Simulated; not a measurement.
# Ni5La2C4, PBE: a self-consistent calculation at fixed positions

Program: an electronic-structure code (development build), plane waves with its own PAW datasets. The cell is a known structure type with other elements put in, then strained and with its atoms displaced. It was generated, and needn't be a real material.

## Input

Lengths are in Å, energies in eV and positions fractional. Keys for the starting density, mixing and convergence are left out.

```yaml
crystal:
  lattice:
    - [-0.141062, 5.29134, 0.103239]
    - [4.645188, -2.773836, -0.11295]
    - [1.095062, 2.507316, -5.505985]
  atoms:
    - { symbol: Ni, position: [0.457689, 0.253863, 0.866435] }
    - { symbol: Ni, position: [0.02969, 0.714826, 0.140126] }
    - { symbol: Ni, position: [0.551943, 0.716927, 0.161975] }
    - { symbol: Ni, position: [0.947485, 0.277262, 0.876186] }
    - { symbol: La, position: [0.057028, 0.819987, 0.677199] }
    - { symbol: La, position: [0.919385, 0.158112, 0.365316] }
    - { symbol: C, position: [0.388106, 0.58147, 0.868575] }
    - { symbol: C, position: [0.660282, 0.40826, 0.143288] }
    - { symbol: C, position: [0.420859, 0.043159, 0.137122] }
    - { symbol: C, position: [0.527905, 0.941259, 0.860265] }
    - { symbol: Ni, position: [0.511362, 0.532303, 0.485417] }
kpoints:
  mp_grid: { grid: [5, 4, 3], shift: [0.5, 0.0, 0.5] }
magnetization:
  spin_polarized: false
scf:
  occupations: { method: fermi_dirac }
  lower_state_search: "off"
hamiltonian:
  pseudopotentials: { kind: paw }
  xc: pbe
basis:
  ecutwfc: 420
```

## Result

- Free energy: -42699.6734 eV per cell, -3881.7885 eV per atom (its zero depends on the PAW datasets)
- Energy extrapolated to zero smearing: -42699.5837 eV per cell
- Valence electrons: 128
- k-points at the start of the run: 31
- Spin: not polarised

Electrons near each atom are the smooth valence density's integral over a sphere (radii in Å: Ni 1.38, La 1.40, C 1.06). The spheres may overlap, only waves up to 11 Å⁻¹ are summed, and the values aren't ionic charges.

| Atom | Electrons |
|---|---|
| Ni 1 | 18.48 |
| Ni 2 | 18.71 |
| Ni 3 | 18.18 |
| Ni 4 | 18.20 |
| La 5 | 8.39 |
| La 6 | 8.38 |
| C 7 | 3.81 |
| C 8 | 3.99 |
| C 9 | 4.00 |
| C 10 | 3.96 |
| Ni 11 | 17.99 |

Long-wave Fourier components of the smooth valence density, as its integral over the cell times exp(-iG·r), in electrons:

| h k l | d, Å | Re | Im |
|---|---|---|---|
| 0 0 1 | 5.538 | 25.4 | -3.34 |
| 1 -1 0 | 4.520 | 11.6 | -0.82 |
| 0 1 0 | 4.461 | -18.1 | 3.28 |
| 1 0 1 | 4.249 | 13.3 | 0.94 |
| 1 -1 1 | 4.072 | -14.9 | -10.7 |
| 1 0 0 | 4.030 | -13.2 | 4.63 |
| 0 1 1 | 3.913 | 40.1 | -1.22 |
| 0 1 -1 | 3.156 | -27.0 | -9.33 |
| 1 -1 -1 | 3.119 | -20.9 | -0.78 |
| 1 0 2 | 2.957 | -10.6 | -4.22 |
| 0 0 2 | 2.769 | -0.90 | 4.71 |
| 1 0 -1 | 2.743 | 2.64 | -1.59 |
| 1 -2 0 | 2.704 | -17.2 | -9.60 |
| 1 -1 2 | 2.703 | -2.57 | 1.82 |

This state isn't known to be the ground state.
